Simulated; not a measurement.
# SmB6, a composed functional: a self-consistent calculation at fixed positions

Program: an electronic-structure code (development build), plane waves with its own PAW datasets. The cell is a known structure type with other elements put in, at an estimated volume. It was generated, and needn't be a real material.

## Input

Lengths are in Å, energies in eV and positions fractional. Keys for the starting density, mixing and convergence are left out.

```yaml
crystal:
  lattice:
    - [4.10996924, 0.0, 0.0]
    - [0.0, 4.10996924, 0.0]
    - [0.0, 0.0, 4.10996924]
  atoms:
    - { symbol: Sm, position: [0.0, 0.0, 0.0] }
    - { symbol: B, position: [0.5, 0.5, 0.207] }
    - { symbol: B, position: [0.5, 0.5, 0.793] }
    - { symbol: B, position: [0.207, 0.5, 0.5] }
    - { symbol: B, position: [0.793, 0.5, 0.5] }
    - { symbol: B, position: [0.5, 0.207, 0.5] }
    - { symbol: B, position: [0.5, 0.793, 0.5] }
kpoints:
  mp_grid: { grid: [5, 5, 5], shift: [0.0, 0.0, 0.0] }
magnetization:
  spin_polarized: false
scf:
  occupations: { method: fermi_dirac }
  lower_state_search: "off"
hamiltonian:
  pseudopotentials: { kind: paw }
  xc: { exchange: { rpw86: 0.15, rpbe: 0.85 }, correlation: vwn5 }
basis:
  ecutwfc: 420
```

## Result

- Free energy: -9300.7900 eV per cell, -1328.6843 eV per atom (its zero depends on the PAW datasets)
- Energy extrapolated to zero smearing: -9300.5574 eV per cell
- Valence electrons: 34
- k-points at the start of the run: 10
- Spin: not polarised

Electrons near each atom are the smooth valence density's integral over a sphere (radii in Å: Sm 1.40, B 1.15). The spheres may overlap, only waves up to 11 Å⁻¹ are summed, and the values aren't ionic charges.

| Atom | Electrons |
|---|---|
| Sm 1 | 13.69 |
| B 2 | 3.76 |
| B 3 | 3.76 |
| B 4 | 3.76 |
| B 5 | 3.76 |
| B 6 | 3.76 |
| B 7 | 3.76 |

Long-wave Fourier components of the smooth valence density, as its integral over the cell times exp(-iG·r), in electrons:

| h k l | d, Å | Re | Im |
|---|---|---|---|
| 0 0 1 | 4.110 | 3.96 | 0.00 |
| 0 1 0 | 4.110 | 3.96 | 0.00 |
| 1 0 0 | 4.110 | 3.96 | 0.00 |
| 0 1 1 | 2.906 | 9.74 | 0.00 |
| 0 1 -1 | 2.906 | 9.74 | 0.00 |
| 1 0 1 | 2.906 | 9.74 | 0.00 |
| 1 0 -1 | 2.906 | 9.74 | 0.00 |
| 1 1 0 | 2.906 | 9.74 | 0.00 |
| 1 -1 0 | 2.906 | 9.74 | 0.00 |
| 1 1 1 | 2.373 | 8.37 | 0.00 |
| 1 1 -1 | 2.373 | 8.37 | 0.00 |
| 1 -1 1 | 2.373 | 8.37 | 0.00 |
| 1 -1 -1 | 2.373 | 8.37 | 0.00 |
| 0 0 2 | 2.055 | 6.83 | 0.00 |

A later search on this cell and these settings reached a state 13 meV per atom lower, so the state above isn't the ground state.
